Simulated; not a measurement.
# H8Ru2Mg4, a composed functional: a self-consistent calculation at fixed positions

Program: an electronic-structure code (development build), plane waves with its own PAW datasets. The cell is a slab in vacuum. It was generated, and needn't be a real material.

## Input

Lengths are in Å, energies in eV and positions fractional. Keys for the starting density, mixing and convergence are left out.

```yaml
crystal:
  lattice:
    - [5.517983, 0.0, 0.0]
    - [-0.052729, -4.824407, 0.0]
    - [0.0, 0.0, 17.273447]
  atoms:
    - { symbol: H, position: [0.155204, 0.536597, 0.240594] }
    - { symbol: H, position: [0.662918, 0.03703, 0.084751] }
    - { symbol: H, position: [0.669728, 0.521138, 0.088033] }
    - { symbol: H, position: [0.171946, 0.03052, 0.226005] }
    - { symbol: Ru, position: [0.966621, 0.79457, 0.269239] }
    - { symbol: Ru, position: [0.844236, 0.268262, 0.047064] }
    - { symbol: H, position: [0.771488, 0.752349, 0.195947] }
    - { symbol: H, position: [0.070864, 0.294505, 0.109119] }
    - { symbol: H, position: [0.542158, 0.250007, 0.279729] }
    - { symbol: H, position: [0.329454, 0.76003, 0.041599] }
    - { symbol: Mg, position: [0.509089, 0.786001, 0.304524] }
    - { symbol: Mg, position: [0.355835, 0.240415, 0.029776] }
    - { symbol: Mg, position: [0.833516, 0.298681, 0.207013] }
    - { symbol: Mg, position: [0.986212, 0.769622, 0.110884] }
kpoints:
  mp_grid: { grid: [3, 4, 1], shift: [0.0, 0.0, 0.0] }
magnetization:
  spin_polarized: false
scf:
  occupations: { method: methfessel_paxton, width: 0.0187 }
  lower_state_search: "off"
hamiltonian:
  pseudopotentials: { kind: paw }
  xc: { exchange: r2scan, correlation: pbe }
basis:
  ecutwfc: 500
```

## Result

- Free energy: -19608.8889 eV per cell, -1400.6349 eV per atom (its zero depends on the PAW datasets)
- Energy extrapolated to zero smearing: -19608.8890 eV per cell
- Valence electrons: 80
- k-points at the start of the run: 7
- Spin: not polarised

Electrons near each atom are the smooth valence density's integral over a sphere (radii in Å: H 0.66, Ru 1.40, Mg 1.40). The spheres may overlap, only waves up to 11 Å⁻¹ are summed, and the values aren't ionic charges.

| Atom | Electrons |
|---|---|
| H 1 | 0.66 |
| H 2 | 0.70 |
| H 3 | 0.66 |
| H 4 | 0.64 |
| Ru 5 | 15.33 |
| Ru 6 | 15.43 |
| H 7 | 0.72 |
| H 8 | 0.72 |
| H 9 | 0.57 |
| H 10 | 0.57 |
| Mg 11 | 8.77 |
| Mg 12 | 8.80 |
| Mg 13 | 8.96 |
| Mg 14 | 8.99 |

Long-wave Fourier components of the smooth valence density, as the integral over the cell of the density times exp(-iG·r), in electrons:

| h k l | d, Å | Re | Im |
|---|---|---|---|
| 0 0 1 | 17.273 | 33.5 | -53.0 |
| 0 0 2 | 8.637 | -8.68 | -20.3 |
| 0 0 3 | 5.758 | 17.1 | 0.13 |
| 1 0 0 | 5.518 | 19.7 | 16.2 |
| 1 0 1 | 5.256 | 23.6 | -9.55 |
| 1 0 -1 | 5.256 | -2.16 | 22.5 |
| 0 1 0 | 4.824 | 2.78 | -0.21 |
| 1 0 2 | 4.650 | 0.22 | -20.9 |
| 1 0 -2 | 4.650 | -15.3 | 9.36 |
| 0 1 1 | 4.647 | 9.99 | -22.6 |
| 0 1 -1 | 4.647 | -13.7 | -16.5 |
| 0 0 4 | 4.318 | 20.7 | -28.2 |
| 0 1 2 | 4.212 | -16.3 | -23.6 |
| 0 1 -2 | 4.212 | 10.1 | -29.2 |

This state isn't known to be the ground state.
